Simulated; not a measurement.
# KCo, PBE0: a self-consistent calculation at fixed positions

Program: an electronic-structure code (development build), plane waves with its own PAW datasets. The cell is a known structure type with other elements put in, at an estimated volume. It was generated, and needn't be a real material.

## Input

Lengths are in Å, energies in eV and positions fractional. Keys for the starting density, mixing and convergence are left out.

```yaml
crystal:
  lattice:
    - [3.520697, 0.0, 0.0]
    - [0.0, 3.520697, 0.0]
    - [0.0, 0.0, 3.520697]
  atoms:
    - { symbol: K, position: [0.0, 0.0, 0.0] }
    - { symbol: Co, position: [0.5, 0.5, 0.5] }
kpoints:
  mp_grid: { grid: [3, 3, 3], shift: [0, 0, 0] }
magnetization:
  spin_polarized: false
scf:
  occupations: { method: fermi_dirac, width: 0.0225 }
hamiltonian:
  pseudopotentials: { kind: paw }
  xc: pbe0
basis:
  ecutwfc: 420
```

## Result

The hybrid ran on the mesh above. Its free energy and density were then corrected to a 5×5×5 mesh, by adding the change that a PBE run showed between the two meshes.

- Free energy: -6657.9419 eV per cell, -3328.9710 eV per atom (its zero depends on the PAW datasets)
- Valence electrons: 26
- k-points at the start of the run: 4
- Spin: not polarised

Electrons near each atom are the smooth valence density's integral over a sphere (radii in Å: K 1.40, Co 1.39). The spheres may overlap, only waves up to 11 Å⁻¹ are summed, and the values aren't ionic charges.

| Atom | Electrons |
|---|---|
| K 1 | 7.93 |
| Co 2 | 16.16 |

Long-wave Fourier components of the smooth valence density, as its integral over the cell times exp(-iG·r), in electrons:

| h k l | d, Å | Re | Im |
|---|---|---|---|
| 0 0 1 | 3.521 | -7.93 | 0.00 |
| 0 1 0 | 3.521 | -7.93 | 0.00 |
| 1 0 0 | 3.521 | -7.93 | 0.00 |
| 0 1 1 | 2.490 | 15.5 | 0.00 |
| 0 1 -1 | 2.490 | 15.5 | 0.00 |
| 1 0 1 | 2.490 | 15.5 | 0.00 |
| 1 0 -1 | 2.490 | 15.5 | 0.00 |
| 1 1 0 | 2.490 | 15.5 | 0.00 |
| 1 -1 0 | 2.490 | 15.5 | 0.00 |
| 1 1 1 | 2.033 | -6.81 | 0.00 |
| 1 1 -1 | 2.033 | -6.81 | 0.00 |
| 1 -1 1 | 2.033 | -6.81 | 0.00 |
| 1 -1 -1 | 2.033 | -6.81 | 0.00 |
| 0 0 2 | 1.760 | 10.9 | 0.00 |

A later search on this cell and these settings reached a state 1011 meV per atom lower, so the state above isn't the ground state.
